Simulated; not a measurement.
# Li6P2O8, a composed functional: a self-consistent calculation at fixed positions

Program: an electronic-structure code (development build), plane waves with its own PAW datasets. The cell is strained, with displaced atoms. It was generated, and needn't be a real material.

## Input

Lengths are in Å, energies in eV and positions fractional. Keys for the starting density, mixing and convergence are left out.

```yaml
crystal:
  lattice:
    - [6.140652, -0.008586, 0.004693]
    - [-0.007357, 5.226251, -0.012606]
    - [0.003726, -0.011682, 4.871105]
  atoms:
    - { symbol: Li, position: [0.27797, 0.328225, 0.959671] }
    - { symbol: Li, position: [0.242214, 0.687755, 0.479092] }
    - { symbol: Li, position: [0.754217, 0.30688, 0.989573] }
    - { symbol: Li, position: [0.734941, 0.705862, 0.490814] }
    - { symbol: Li, position: [0.504877, 0.830937, 0.992983] }
    - { symbol: Li, position: [0.989305, 0.161864, 0.493336] }
    - { symbol: P, position: [0.998451, 0.838451, 0.981672] }
    - { symbol: P, position: [0.509098, 0.212778, 0.484474] }
    - { symbol: O, position: [0.19701, 0.675821, 0.889637] }
    - { symbol: O, position: [0.286, 0.309919, 0.403249] }
    - { symbol: O, position: [0.784771, 0.674498, 0.886407] }
    - { symbol: O, position: [0.724104, 0.300499, 0.369824] }
    - { symbol: O, position: [0.007291, 0.107378, 0.897023] }
    - { symbol: O, position: [0.502793, 0.908814, 0.384573] }
    - { symbol: O, position: [0.490941, 0.18949, 0.829773] }
    - { symbol: O, position: [0.998106, 0.806646, 0.333278] }
kpoints:
  mp_grid: { grid: [3, 4, 4], shift: [0.5, 0.5, 0.5] }
magnetization:
  spin_polarized: false
scf:
  occupations: { method: fermi_dirac }
  lower_state_search: "off"
hamiltonian:
  pseudopotentials: { kind: paw }
  xc: { exchange: r2scan, correlation: pbe }
basis:
  ecutwfc: 500
```

## Result

- Free energy: -7316.5615 eV per cell, -457.2851 eV per atom (its zero depends on the PAW datasets)
- Energy extrapolated to zero smearing: -7316.5615 eV per cell
- Valence electrons: 76
- k-points at the start of the run: 24
- Spin: not polarised

Electrons near each atom are the smooth valence density's integral over a sphere (radii in Å: Li 1.40, P 1.39, O 0.95). The spheres may overlap, only waves up to 11 Å⁻¹ are summed, and the values aren't ionic charges.

| Atom | Electrons |
|---|---|
| Li 1 | 4.39 |
| Li 2 | 3.83 |
| Li 3 | 3.94 |
| Li 4 | 3.85 |
| Li 5 | 3.37 |
| Li 6 | 3.53 |
| P 7 | 8.91 |
| P 8 | 8.90 |
| O 9 | 5.95 |
| O 10 | 5.96 |
| O 11 | 5.88 |
| O 12 | 5.99 |
| O 13 | 6.04 |
| O 14 | 5.88 |
| O 15 | 5.88 |
| O 16 | 5.84 |

Long-wave Fourier components of the smooth valence density, as its integral over the cell times exp(-iG·r), in electrons:

| h k l | d, Å | Re | Im |
|---|---|---|---|
| 1 0 0 | 6.141 | 0.41 | 0.32 |
| 0 1 0 | 5.226 | 5.63 | -0.96 |
| 0 0 1 | 4.871 | 0.20 | 0.01 |
| 1 -1 0 | 3.985 | 0.09 | -8.45 |
| 1 1 0 | 3.974 | -0.46 | 9.61 |
| 1 0 1 | 3.819 | 8.07 | 0.98 |
| 1 0 -1 | 3.813 | 5.21 | -0.58 |
| 0 1 -1 | 3.572 | -1.19 | 5.61 |
| 0 1 1 | 3.555 | -0.36 | 3.19 |
| 1 -1 1 | 3.092 | 2.46 | 1.65 |
| 1 1 -1 | 3.083 | 2.74 | 0.01 |
| 1 -1 -1 | 3.078 | 1.39 | -3.11 |
| 1 1 1 | 3.075 | 2.27 | -1.51 |
| 2 0 0 | 3.070 | 1.34 | -0.11 |

This state isn't known to be the ground state.
